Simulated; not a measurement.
# SCH4, B3LYP: a self-consistent calculation at fixed positions

Program: an electronic-structure code (development build), plane waves with its own PAW datasets. The system is an isolated atom, molecule or cluster in a periodic box.

## Input

Lengths are in Å, energies in eV and positions fractional. Keys for the starting density, mixing and convergence are left out.

```yaml
crystal:
  lattice:
    - [12.596026, 0.0, 0.0]
    - [0.0, 11.230531, 0.0]
    - [0.0, 0.0, 11.166097]
  atoms:
    - { symbol: S, position: [0.45968693, 0.572010761, 0.572301698] }
    - { symbol: C, position: [0.554850272, 0.506074646, 0.489710873] }
    - { symbol: H, position: [0.379145049, 0.574755572, 0.476104473] }
    - { symbol: H, position: [0.620854951, 0.486045241, 0.556506812] }
    - { symbol: H, position: [0.577810641, 0.549474599, 0.427698302] }
    - { symbol: H, position: [0.519583181, 0.425244428, 0.455802164] }
kpoints:
  mp_grid: { grid: [1, 1, 1], shift: [0, 0, 0] }
magnetization:
  spin_polarized: false
scf:
  occupations: { method: fermi_dirac }
hamiltonian:
  pseudopotentials: { kind: paw }
  xc: b3lyp
basis:
  ecutwfc: 420
```

## Result

- Free energy: -1222.7500 eV per cell, -203.7917 eV per atom (its zero depends on the PAW datasets)
- Valence electrons: 14
- k-points at the start of the run: 1
- Spin: not polarised

Electrons near each atom are the smooth valence density's integral over a sphere (radii in Å: S 1.32, C 1.06, H 0.66). The spheres may overlap, only waves up to 11 Å⁻¹ are summed, and the values aren't ionic charges.

| Atom | Electrons |
|---|---|
| S 1 | 5.73 |
| C 2 | 4.85 |
| H 3 | 0.66 |
| H 4 | 0.82 |
| H 5 | 1.18 |
| H 6 | 0.90 |

Long-wave Fourier components of the smooth valence density, as its integral over the cell times exp(-iG·r), in electrons:

| h k l | d, Å | Re | Im |
|---|---|---|---|
| 1 0 0 | 12.596 | -12.5 | 0.39 |
| 0 1 0 | 11.230 | -12.5 | 2.87 |
| 0 0 1 | 11.166 | -12.6 | 1.85 |
| 1 1 0 | 8.383 | 11.9 | -3.14 |
| 1 -1 0 | 8.383 | 10.3 | 1.96 |
| 1 0 1 | 8.356 | 11.8 | -2.18 |
| 1 0 -1 | 8.356 | 10.5 | 1.18 |
| 0 1 1 | 7.918 | 10.3 | -3.97 |
| 0 1 -1 | 7.918 | 12.2 | -0.94 |
| 1 1 1 | 6.704 | -10.3 | 4.47 |
| 1 1 -1 | 6.704 | -11.0 | 1.21 |
| 1 -1 1 | 6.704 | -10.7 | -0.40 |
| 1 -1 -1 | 6.704 | -7.80 | -2.62 |
| 2 0 0 | 6.298 | 8.63 | -0.73 |

This state isn't known to be the ground state.
